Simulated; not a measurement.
# AgKSr2O6, PBE with spin-orbit coupling: a self-consistent calculation at fixed positions

Program: an electronic-structure code (development build), plane waves with its own PAW datasets. The cell is a known structure type with other elements put in, at an estimated volume. It was generated, and needn't be a real material.

## Input

Lengths are in Å, energies in eV and positions fractional. Keys for the starting density, mixing and convergence are left out.

```yaml
crystal:
  lattice:
    - [0.0, 4.286068, 4.286068]
    - [4.286068, 0.0, 4.286068]
    - [4.286068, 4.286068, 0.0]
  atoms:
    - { symbol: Ag, position: [0.0, 0.0, 0.0] }
    - { symbol: K, position: [0.5, 0.5, 0.5] }
    - { symbol: Sr, position: [0.25, 0.25, 0.25] }
    - { symbol: Sr, position: [0.75, 0.75, 0.75] }
    - { symbol: O, position: [0.75, 0.25, 0.25] }
    - { symbol: O, position: [0.25, 0.75, 0.25] }
    - { symbol: O, position: [0.25, 0.75, 0.75] }
    - { symbol: O, position: [0.75, 0.25, 0.75] }
    - { symbol: O, position: [0.25, 0.25, 0.75] }
    - { symbol: O, position: [0.75, 0.75, 0.25] }
kpoints:
  mp_grid: { grid: [4, 4, 4], shift: [0.0, 0.0, 0.0] }
magnetization:
  noncollinear: true
  spin_orbit: true
scf:
  occupations: { method: fermi_dirac, width: 0.0538 }
hamiltonian:
  pseudopotentials: { kind: paw_fr }
  xc: pbe
basis:
  ecutwfc: 420
```

## Result

- Free energy: -19617.4769 eV per cell, -1961.7477 eV per atom (its zero depends on the PAW datasets)
- Energy extrapolated to zero smearing: -19617.4120 eV per cell
- Valence electrons: 84
- k-points at the start of the run: 8
- Spin: spinor wavefunctions, with every site's spin moment under 0.01 μB

Electrons near each atom are the smooth valence density's integral over a sphere (radii in Å: Ag 1.40, K 1.40, Sr 1.40, O 0.95). The spheres may overlap, only waves up to 11 Å⁻¹ are summed, and the values aren't ionic charges.

| Atom | Electrons |
|---|---|
| Ag 1 | 18.17 |
| K 2 | 8.60 |
| Sr 3 | 7.88 |
| Sr 4 | 7.88 |
| O 5 | 5.45 |
| O 6 | 5.45 |
| O 7 | 5.45 |
| O 8 | 5.45 |
| O 9 | 5.45 |
| O 10 | 5.45 |

Long-wave Fourier components of the smooth valence density, as its integral over the cell times exp(-iG·r), in electrons:

| h k l | d, Å | Re | Im |
|---|---|---|---|
| 0 0 1 | 4.949 | 8.83 | 0.00 |
| 0 1 0 | 4.949 | 8.83 | 0.00 |
| 1 0 0 | 4.949 | 8.83 | 0.00 |
| 1 1 1 | 4.949 | 8.83 | 0.00 |
| 0 1 1 | 4.286 | 19.4 | 0.00 |
| 1 0 1 | 4.286 | 19.4 | 0.00 |
| 1 1 0 | 4.286 | 19.4 | 0.00 |
| 0 1 -1 | 3.031 | 17.9 | 0.00 |
| 1 0 -1 | 3.031 | 17.9 | 0.00 |
| 1 1 2 | 3.031 | 17.9 | 0.00 |
| 1 2 1 | 3.031 | 17.9 | 0.00 |
| 1 -1 0 | 3.031 | 17.9 | 0.00 |
| 2 1 1 | 3.031 | 17.9 | 0.00 |
| 0 1 2 | 2.585 | 6.69 | 0.00 |

A later search on this cell and these settings reached a state 9.9 meV per atom lower, so the state above isn't the ground state.
